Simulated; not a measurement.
# LaO3Ni, r2SCAN: a self-consistent calculation at fixed positions

Program: an electronic-structure code (development build), plane waves with its own PAW datasets. The cell is a known structure type with other elements put in, at an estimated volume. It was generated, and needn't be a real material.

## Input

Lengths are in Å, energies in eV and positions fractional. Keys for the starting density, mixing and convergence are left out.

```yaml
crystal:
  lattice:
    - [3.84796169, 0.0, 0.0]
    - [0.0, 3.84796169, 0.0]
    - [0.0, 0.0, 3.84796169]
  atoms:
    - { symbol: La, position: [0.0, 0.0, 0.0] }
    - { symbol: O, position: [0.5, 0.5, 0.0] }
    - { symbol: O, position: [0.0, 0.5, 0.5] }
    - { symbol: O, position: [0.5, 0.0, 0.5] }
    - { symbol: Ni, position: [0.5, 0.5, 0.5] }
kpoints:
  mp_grid: { grid: [5, 5, 5], shift: [0.5, 0.5, 0.5] }
magnetization:
  spin_polarized: false
scf:
  occupations: { method: cold, width: 0.1968 }
  lower_state_search: "off"
hamiltonian:
  pseudopotentials: { kind: paw }
  xc: r2scan
basis:
  ecutwfc: 500
```

## Result

- Free energy: -13820.0135 eV per cell, -2764.0027 eV per atom (its zero depends on the PAW datasets)
- Energy extrapolated to zero smearing: -13820.0130 eV per cell
- Valence electrons: 47
- k-points at the start of the run: 10
- Spin: not polarised

Electrons near each atom are the smooth valence density's integral over a sphere (radii in Å: La 1.40, O 0.95, Ni 1.38). The spheres may overlap, only waves up to 11 Å⁻¹ are summed, and the values aren't ionic charges.

| Atom | Electrons |
|---|---|
| La 1 | 8.01 |
| O 2 | 5.72 |
| O 3 | 5.72 |
| O 4 | 5.72 |
| Ni 5 | 18.66 |

Long-wave Fourier components of the smooth valence density, as its integral over the cell times exp(-iG·r), in electrons:

| h k l | d, Å | Re | Im |
|---|---|---|---|
| 0 0 1 | 3.848 | -14.3 | 0.00 |
| 0 1 0 | 3.848 | -14.3 | 0.00 |
| 1 0 0 | 3.848 | -14.3 | 0.00 |
| 0 1 1 | 2.721 | 11.9 | 0.00 |
| 0 1 -1 | 2.721 | 11.9 | 0.00 |
| 1 0 1 | 2.721 | 11.9 | 0.00 |
| 1 0 -1 | 2.721 | 11.9 | 0.00 |
| 1 1 0 | 2.721 | 11.9 | 0.00 |
| 1 -1 0 | 2.721 | 11.9 | 0.00 |
| 1 1 1 | 2.222 | 1.13 | 0.00 |
| 1 1 -1 | 2.222 | 1.13 | 0.00 |
| 1 -1 1 | 2.222 | 1.13 | 0.00 |
| 1 -1 -1 | 2.222 | 1.13 | 0.00 |
| 0 0 2 | 1.924 | 19.9 | 0.00 |

This state isn't known to be the ground state.
